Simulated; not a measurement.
# Bi8Ti4, PBE: a self-consistent calculation at fixed positions

Program: an electronic-structure code (development build), plane waves with its own PAW datasets. The cell is strained, with displaced atoms. It was generated, and needn't be a real material.

## Input

Lengths are in Å, energies in eV and positions fractional. Keys for the starting density, mixing and convergence are left out.

```yaml
crystal:
  lattice:
    - [-5.770402, 0.003591, 0.007303]
    - [2.872858, 0.027491, 9.552964]
    - [2.881988, 5.26792, 0.011851]
  atoms:
    - { symbol: Bi, position: [0.055988, 0.086878, 0.253499] }
    - { symbol: Bi, position: [0.18564, 0.405039, 0.243855] }
    - { symbol: Bi, position: [0.946833, 0.910907, 0.758673] }
    - { symbol: Bi, position: [0.806997, 0.590006, 0.746996] }
    - { symbol: Bi, position: [0.454929, 0.248075, 0.903147] }
    - { symbol: Bi, position: [0.804686, 0.249187, 0.585422] }
    - { symbol: Bi, position: [0.542029, 0.75046, 0.099405] }
    - { symbol: Bi, position: [0.205221, 0.748627, 0.416922] }
    - { symbol: Ti, position: [0.482906, 0.980645, 0.255854] }
    - { symbol: Ti, position: [0.745284, 0.503327, 0.258333] }
    - { symbol: Ti, position: [0.496495, 0.00742, 0.743506] }
    - { symbol: Ti, position: [0.253044, 0.497327, 0.750238] }
kpoints:
  mp_grid: { grid: [4, 2, 4], shift: [0.5, 0.5, 0.0] }
magnetization:
  spin_polarized: false
scf:
  occupations: { method: fermi_dirac }
  lower_state_search: "off"
hamiltonian:
  pseudopotentials: { kind: paw }
  xc: pbe
basis:
  ecutwfc: 420
```

## Result

- Free energy: -109172.5229 eV per cell, -9097.7102 eV per atom (its zero depends on the PAW datasets)
- Energy extrapolated to zero smearing: -109172.4086 eV per cell
- Valence electrons: 168
- k-points at the start of the run: 16
- Spin: not polarised

Electrons near each atom are the smooth valence density's integral over a sphere (radii in Å: Bi 1.40, Ti 1.40). The spheres may overlap, only waves up to 11 Å⁻¹ are summed, and the values aren't ionic charges.

| Atom | Electrons |
|---|---|
| Bi 1 | 12.90 |
| Bi 2 | 12.89 |
| Bi 3 | 12.90 |
| Bi 4 | 12.90 |
| Bi 5 | 12.91 |
| Bi 6 | 12.92 |
| Bi 7 | 12.94 |
| Bi 8 | 12.96 |
| Ti 9 | 10.88 |
| Ti 10 | 10.82 |
| Ti 11 | 10.84 |
| Ti 12 | 10.83 |

Long-wave Fourier components of the smooth valence density, as the integral over the cell of the density times exp(-iG·r), in electrons:

| h k l | d, Å | Re | Im |
|---|---|---|---|
| 0 1 0 | 9.556 | 0.49 | 0.70 |
| 0 0 1 | 5.270 | -1.79 | 0.00 |
| 1 0 0 | 4.901 | -4.74 | -1.69 |
| 1 -1 -1 | 4.891 | 6.98 | 0.26 |
| 1 0 -1 | 4.890 | -5.01 | -0.91 |
| 1 -1 0 | 4.889 | -7.36 | 0.00 |
| 0 2 0 | 4.778 | 11.9 | 1.25 |
| 0 1 1 | 4.626 | 2.20 | -0.24 |
| 0 1 -1 | 4.603 | -2.11 | -0.01 |
| 1 1 0 | 3.974 | -7.64 | -3.02 |
| 1 -2 -1 | 3.963 | -4.11 | -1.04 |
| 1 1 -1 | 3.961 | 11.7 | 1.77 |
| 1 -2 0 | 3.954 | -4.82 | 0.23 |
| 0 2 1 | 3.550 | 2.73 | 1.70 |

This state isn't known to be the ground state.
